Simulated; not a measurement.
# K2TiF6, r2SCAN: a self-consistent calculation at fixed positions

Program: an electronic-structure code (development build), plane waves with its own PAW datasets. The cell is a slab in vacuum. It was generated, and needn't be a real material.

## Input

Lengths are in Å, energies in eV and positions fractional. Keys for the starting density, mixing and convergence are left out.

```yaml
crystal:
  lattice:
    - [4.403702, 0.0, 0.0]
    - [0.106305, -5.719613, 0.0]
    - [0.0, 0.0, 20.5040222]
  atoms:
    - { symbol: K, position: [0.742742, 0.751738, 0.58544719] }
    - { symbol: K, position: [0.302354, 0.775213, 0.42448939] }
    - { symbol: Ti, position: [0.000705, 0.265202, 0.50030532] }
    - { symbol: F, position: [0.205015, 0.472372, 0.54610605] }
    - { symbol: F, position: [0.217864, 0.234838, 0.41455281] }
    - { symbol: F, position: [0.186864, 0.999154, 0.54024363] }
    - { symbol: F, position: [0.776468, 0.232439, 0.57635434] }
    - { symbol: F, position: [0.737832, 0.015406, 0.45400119] }
    - { symbol: F, position: [0.805995, 0.492943, 0.46148621] }
kpoints:
  mp_grid: { grid: [4, 3, 1], shift: [0.5, 0.0, 0.0] }
magnetization:
  spin_polarized: false
scf:
  occupations: { method: fermi_dirac }
  lower_state_search: "off"
hamiltonian:
  pseudopotentials: { kind: paw }
  xc: r2scan
efield:
  axis: 3
  dipole_correction: true
basis:
  ecutwfc: 500
```

## Result

- Free energy: -10460.2386 eV per cell, -1162.2487 eV per atom (its zero depends on the PAW datasets)
- Energy extrapolated to zero smearing: -10460.2386 eV per cell
- Valence electrons: 72
- k-points at the start of the run: 6
- Spin: not polarised

Electrons near each atom are the smooth valence density's integral over a sphere (radii in Å: K 1.40, Ti 1.40, F 0.96). The spheres may overlap, only waves up to 11 Å⁻¹ are summed, and the values aren't ionic charges.

| Atom | Electrons |
|---|---|
| K 1 | 7.81 |
| K 2 | 7.84 |
| Ti 3 | 12.53 |
| F 4 | 6.79 |
| F 5 | 6.70 |
| F 6 | 6.76 |
| F 7 | 6.75 |
| F 8 | 6.72 |
| F 9 | 6.79 |

Long-wave Fourier components of the smooth valence density, as its integral over the cell times exp(-iG·r), in electrons:

| h k l | d, Å | Re | Im |
|---|---|---|---|
| 0 0 1 | 20.504 | -66.4 | 0.17 |
| 0 0 2 | 10.252 | 51.2 | -0.26 |
| 0 0 3 | 6.835 | -30.6 | 0.23 |
| 0 1 0 | 5.720 | 1.93 | -10.9 |
| 0 1 1 | 5.509 | -2.27 | 9.78 |
| 0 1 -1 | 5.509 | -0.89 | 11.8 |
| 0 0 4 | 5.126 | 9.91 | -0.14 |
| 0 1 2 | 4.995 | 1.42 | -8.74 |
| 0 1 -2 | 4.995 | -0.14 | -12.1 |
| 1 0 0 | 4.403 | 14.7 | 0.69 |
| 0 1 3 | 4.386 | 0.61 | 7.81 |
| 0 1 -3 | 4.386 | 0.60 | 11.7 |
| 1 0 1 | 4.305 | -20.1 | 0.76 |
| 1 0 -1 | 4.305 | -8.63 | -2.01 |

This state isn't known to be the ground state.
